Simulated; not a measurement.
# Ni5Ce, PBE: a self-consistent calculation at fixed positions

Program: an electronic-structure code (development build), plane waves with its own PAW datasets. The cell is a known structure type with other elements put in, at an estimated volume. It was generated, and needn't be a real material.

## Input

Lengths are in Å, energies in eV and positions fractional. Keys for the starting density, mixing and convergence are left out.

```yaml
crystal:
  lattice:
    - [4.960303, 0.0, 0.0]
    - [-2.480151, 4.29575, 0.0]
    - [0.0, 0.0, 4.086648]
  atoms:
    - { symbol: Ni, position: [0.5, 0.0, 0.5] }
    - { symbol: Ni, position: [0.5, 0.5, 0.5] }
    - { symbol: Ni, position: [0.0, 0.5, 0.5] }
    - { symbol: Ni, position: [0.3333, 0.6667, 0.0] }
    - { symbol: Ni, position: [0.6666, 0.3333, 0.0] }
    - { symbol: Ce, position: [0.0, 0.0, 0.0] }
kpoints:
  mp_grid: { grid: [4, 4, 5], shift: [0.0, 0.0, 0.0] }
magnetization:
  spin_polarized: false
scf:
  occupations: { method: fermi_dirac }
  lower_state_search: "off"
hamiltonian:
  pseudopotentials: { kind: paw }
  xc: pbe
basis:
  ecutwfc: 420
```

## Result

- Free energy: -35776.2883 eV per cell, -5962.7147 eV per atom (its zero depends on the PAW datasets)
- Energy extrapolated to zero smearing: -35776.1493 eV per cell
- Valence electrons: 102
- k-points at the start of the run: 21
- Spin: not polarised

Electrons near each atom are the smooth valence density's integral over a sphere (radii in Å: Ni 1.38, Ce 1.40). The spheres may overlap, only waves up to 11 Å⁻¹ are summed, and the values aren't ionic charges.

| Atom | Electrons |
|---|---|
| Ni 1 | 17.86 |
| Ni 2 | 17.86 |
| Ni 3 | 17.86 |
| Ni 4 | 17.78 |
| Ni 5 | 17.78 |
| Ce 6 | 9.34 |

Long-wave Fourier components of the smooth valence density, as its integral over the cell times exp(-iG·r), in electrons:

| h k l | d, Å | Re | Im |
|---|---|---|---|
| 0 1 0 | 4.296 | -23.9 | 0.00 |
| 1 -1 0 | 4.296 | -23.9 | 0.00 |
| 1 0 0 | 4.296 | -23.9 | 0.00 |
| 0 0 1 | 4.087 | -8.37 | 0.00 |
| 0 1 1 | 2.961 | 4.45 | 0.00 |
| 0 1 -1 | 2.961 | 4.45 | 0.00 |
| 1 -1 1 | 2.961 | 4.44 | 0.00 |
| 1 -1 -1 | 2.961 | 4.44 | 0.00 |
| 1 0 1 | 2.961 | 4.44 | 0.00 |
| 1 0 -1 | 2.961 | 4.44 | 0.00 |
| 1 1 0 | 2.480 | 15.2 | 0.01 |
| 1 -2 0 | 2.480 | 15.2 | 0.01 |
| 2 -1 0 | 2.480 | 15.2 | 0.02 |
| 0 2 0 | 2.148 | 24.0 | 0.00 |

This state isn't known to be the ground state.
